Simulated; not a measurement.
# K2PtCl6, PBEsol: a self-consistent calculation at fixed positions

Program: an electronic-structure code (development build), plane waves with its own PAW datasets. The cell is a crystal's, with a point defect. It was generated, and needn't be a real material.

## Input

Lengths are in Å, energies in eV and positions fractional. Keys for the starting density, mixing and convergence are left out.

```yaml
crystal:
  lattice:
    - [-0.044204, 5.171285, 5.076427]
    - [4.895005, 0.056215, 4.976008]
    - [4.858836, 5.034697, 0.092384]
  atoms:
    - { symbol: K, position: [0.238703, 0.256018, 0.25257] }
    - { symbol: K, position: [0.742722, 0.760637, 0.739168] }
    - { symbol: Pt, position: [0.007792, 0.989014, 0.003145] }
    - { symbol: Cl, position: [0.766972, 0.225666, 0.238917] }
    - { symbol: Cl, position: [0.240782, 0.734284, 0.269748] }
    - { symbol: Cl, position: [0.242298, 0.764097, 0.7498] }
    - { symbol: Cl, position: [0.754643, 0.226824, 0.768617] }
    - { symbol: Cl, position: [0.258191, 0.21818, 0.7715] }
    - { symbol: Cl, position: [0.769007, 0.754338, 0.237828] }
kpoints:
  mp_grid: { grid: [3, 3, 3], shift: [0.5, 0.5, 0.0] }
magnetization:
  spin_polarized: false
scf:
  occupations: { method: fermi_dirac }
  lower_state_search: "off"
hamiltonian:
  pseudopotentials: { kind: paw }
  xc: pbesol
basis:
  ecutwfc: 420
```

## Result

- Free energy: -21791.2695 eV per cell, -2421.2522 eV per atom (its zero depends on the PAW datasets)
- Energy extrapolated to zero smearing: -21791.2684 eV per cell
- Valence electrons: 78
- k-points at the start of the run: 14
- Spin: not polarised

Electrons near each atom are the smooth valence density's integral over a sphere (radii in Å: K 1.40, Pt 1.40, Cl 1.28). The spheres may overlap, only waves up to 11 Å⁻¹ are summed, and the values aren't ionic charges.

| Atom | Electrons |
|---|---|
| K 1 | 7.78 |
| K 2 | 7.78 |
| Pt 3 | 16.95 |
| Cl 4 | 6.21 |
| Cl 5 | 6.10 |
| Cl 6 | 6.20 |
| Cl 7 | 6.11 |
| Cl 8 | 6.17 |
| Cl 9 | 6.18 |

Long-wave Fourier components of the smooth valence density, as the integral over the cell of the density times exp(-iG·r), in electrons:

| h k l | d, Å | Re | Im |
|---|---|---|---|
| 1 0 0 | 5.860 | 17.4 | -0.81 |
| 1 1 1 | 5.791 | 17.2 | 0.03 |
| 0 1 0 | 5.708 | 18.5 | 1.25 |
| 0 0 1 | 5.653 | 16.2 | -0.34 |
| 1 0 1 | 5.072 | 11.7 | -2.21 |
| 1 1 0 | 4.977 | 11.6 | 1.72 |
| 0 1 1 | 4.899 | 11.6 | 0.99 |
| 2 1 1 | 3.622 | 15.2 | 1.26 |
| 1 -1 0 | 3.552 | 14.9 | -0.17 |
| 1 1 2 | 3.495 | 14.9 | 0.20 |
| 1 0 -1 | 3.493 | 14.9 | 2.14 |
| 1 2 1 | 3.489 | 15.0 | 0.67 |
| 0 1 -1 | 3.486 | 15.2 | -2.83 |
| 2 0 1 | 3.090 | 11.1 | -1.20 |

This state isn't known to be the ground state.
